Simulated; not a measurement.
# Si2SmAg2NHoC2, a composed functional +U: a self-consistent calculation at fixed positions

Program: an electronic-structure code (development build), plane waves with its own PAW datasets. The cell is a stack of two films. It was generated, and needn't be a real material.

## Input

Lengths are in Å, energies in eV and positions fractional. Keys for the starting density, mixing and convergence are left out.

```yaml
crystal:
  lattice:
    - [4.096556, 0.009531, -0.047643]
    - [0.009267, 3.841042, -0.021219]
    - [-0.118313, -0.054196, 9.894214]
  atoms:
    - { symbol: Si, position: [0.34508, 0.703268, 0.388983] }
    - { symbol: Si, position: [0.354358, 0.7075, 0.083098] }
    - { symbol: Sm, position: [0.906471, 0.234832, 0.243795] }
    - { symbol: Ag, position: [0.903891, 0.730035, 0.573288] }
    - { symbol: Ag, position: [0.389335, 0.211559, 0.559351] }
    - { symbol: "N", position: [0.086486, 0.710547, 0.790103] }
    - { symbol: Ho, position: [0.623785, 0.233406, 0.888455] }
    - { symbol: C, position: [0.140462, 0.75259, 0.966037] }
    - { symbol: C, position: [0.600209, 0.712123, 0.734153] }
kpoints:
  mp_grid: { grid: [5, 5, 2], shift: [0.0, 0.0, 0.5] }
magnetization:
  spin_polarized: false
scf:
  occupations: { method: fermi_dirac }
hamiltonian:
  pseudopotentials: { kind: paw }
  xc: { exchange: r2scan, correlation: pbesol }
  hubbard:
    projectors: all-electron-ortho-atomic
    sites:
      - { species: Ho, l: f, u_eff: 2.58 }
      - { species: Sm, l: f, u_eff: 6.54 }
total_charge: -1
basis:
  ecutwfc: 500
```

## Result

- Free energy: -36980.6182 eV per cell, -4108.9576 eV per atom (its zero depends on the PAW datasets)
- Energy extrapolated to zero smearing: -36980.5384 eV per cell
- Valence electrons: 97
- k-points at the start of the run: 25
- Spin: not polarised

Electrons near each atom are the smooth valence density's integral over a sphere (radii in Å: Si 1.40, Sm 1.40, Ag 1.40, N 1.02, Ho 1.40, C 1.06). The spheres may overlap, only waves up to 11 Å⁻¹ are summed, and the values aren't ionic charges.

| Atom | Electrons |
|---|---|
| Si 1 | 3.41 |
| Si 2 | 4.62 |
| Sm 3 | 13.90 |
| Ag 4 | 18.39 |
| Ag 5 | 18.21 |
| N 6 | 4.62 |
| Ho 7 | 18.93 |
| C 8 | 4.12 |
| C 9 | 3.57 |

Eigenvalues of the Hubbard occupation matrices (for one spin):

- Sm 3 4f: 0.00 0.00 0.00 0.00 0.98 0.98 0.99
- Ho 7 4f: 0.03 0.21 1.00 1.00 1.00 1.00 1.00

Long-wave Fourier components of the smooth valence density, as its integral over the cell times exp(-iG·r), in electrons:

| h k l | d, Å | Re | Im |
|---|---|---|---|
| 0 0 1 | 9.892 | -12.6 | 17.9 |
| 0 0 2 | 4.946 | 9.88 | -4.51 |
| 1 0 0 | 4.096 | -0.92 | 10.3 |
| 0 1 0 | 3.841 | 1.64 | -12.6 |
| 1 0 -1 | 3.816 | -3.37 | 19.2 |
| 1 0 1 | 3.753 | -8.21 | -5.39 |
| 0 1 -1 | 3.594 | 6.21 | -7.47 |
| 0 1 1 | 3.567 | -7.14 | -8.45 |
| 0 0 3 | 3.297 | -15.7 | 40.8 |
| 1 0 -2 | 3.192 | -2.94 | 2.22 |
| 1 0 2 | 3.119 | -16.6 | -17.0 |
| 0 1 -2 | 3.050 | -10.3 | 2.90 |
| 0 1 2 | 3.018 | 13.8 | 3.17 |
| 1 1 0 | 2.808 | -0.89 | 21.6 |

This state isn't known to be the ground state.
